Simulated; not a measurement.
# Pt2Sb2, HSE06: a self-consistent calculation at fixed positions

Program: an electronic-structure code (development build), plane waves with its own PAW datasets. The cell is strained, with displaced atoms. It was generated, and needn't be a real material.

## Input

Lengths are in Å, energies in eV and positions fractional. Keys for the starting density, mixing and convergence are left out.

```yaml
crystal:
  lattice:
    - [2.070366, 3.663888, -0.001511]
    - [-1.899489, 3.565233, 0.01545]
    - [-0.02253, 0.010691, 5.5157]
  atoms:
    - { symbol: Pt, position: [0.97821, 0.044807, 0.029616] }
    - { symbol: Pt, position: [0.968974, 0.018522, 0.510726] }
    - { symbol: Sb, position: [0.274578, 0.352267, 0.256974] }
    - { symbol: Sb, position: [0.704231, 0.630693, 0.774027] }
kpoints:
  mp_grid: { grid: [3, 4, 2], shift: [0, 0, 0] }
magnetization:
  spin_polarized: false
scf:
  occupations: { method: fermi_dirac }
hamiltonian:
  pseudopotentials: { kind: paw }
  xc: hse06
basis:
  ecutwfc: 420
```

## Result

The hybrid ran on the mesh above. Its free energy and density were then corrected to a 5×5×3 mesh, by adding the change that a PBE run showed between the two meshes.

- Free energy: -38029.0300 eV per cell, -9507.2575 eV per atom (its zero depends on the PAW datasets)
- Valence electrons: 66
- k-points at the start of the run: 14
- Spin: not polarised

Electrons near each atom are the smooth valence density's integral over a sphere (radii in Å: Pt 1.40, Sb 1.40). The spheres may overlap, only waves up to 11 Å⁻¹ are summed, and the values aren't ionic charges.

| Atom | Electrons |
|---|---|
| Pt 1 | 17.38 |
| Pt 2 | 17.24 |
| Sb 3 | 13.27 |
| Sb 4 | 13.27 |

Long-wave Fourier components of the smooth valence density, as its integral over the cell times exp(-iG·r), in electrons:

| h k l | d, Å | Re | Im |
|---|---|---|---|
| 0 0 1 | 5.516 | 1.08 | -1.94 |
| 1 1 0 | 3.611 | 12.8 | -2.34 |
| 1 0 0 | 3.550 | 20.1 | 3.83 |
| 0 1 0 | 3.408 | 11.2 | -5.48 |
| 1 1 1 | 3.027 | 12.9 | -3.42 |
| 1 1 -1 | 3.015 | -14.2 | -4.32 |
| 1 0 -1 | 2.993 | 16.5 | 3.40 |
| 1 0 1 | 2.978 | -17.2 | -1.38 |
| 0 1 1 | 2.911 | -14.7 | -2.23 |
| 0 1 -1 | 2.887 | 12.3 | 1.35 |
| 0 0 2 | 2.758 | 3.36 | -1.87 |
| 1 1 2 | 2.196 | 22.9 | -4.80 |
| 1 1 -2 | 2.187 | 20.8 | 5.26 |
| 1 0 -2 | 2.184 | 17.5 | 7.08 |

This state isn't known to be the ground state.
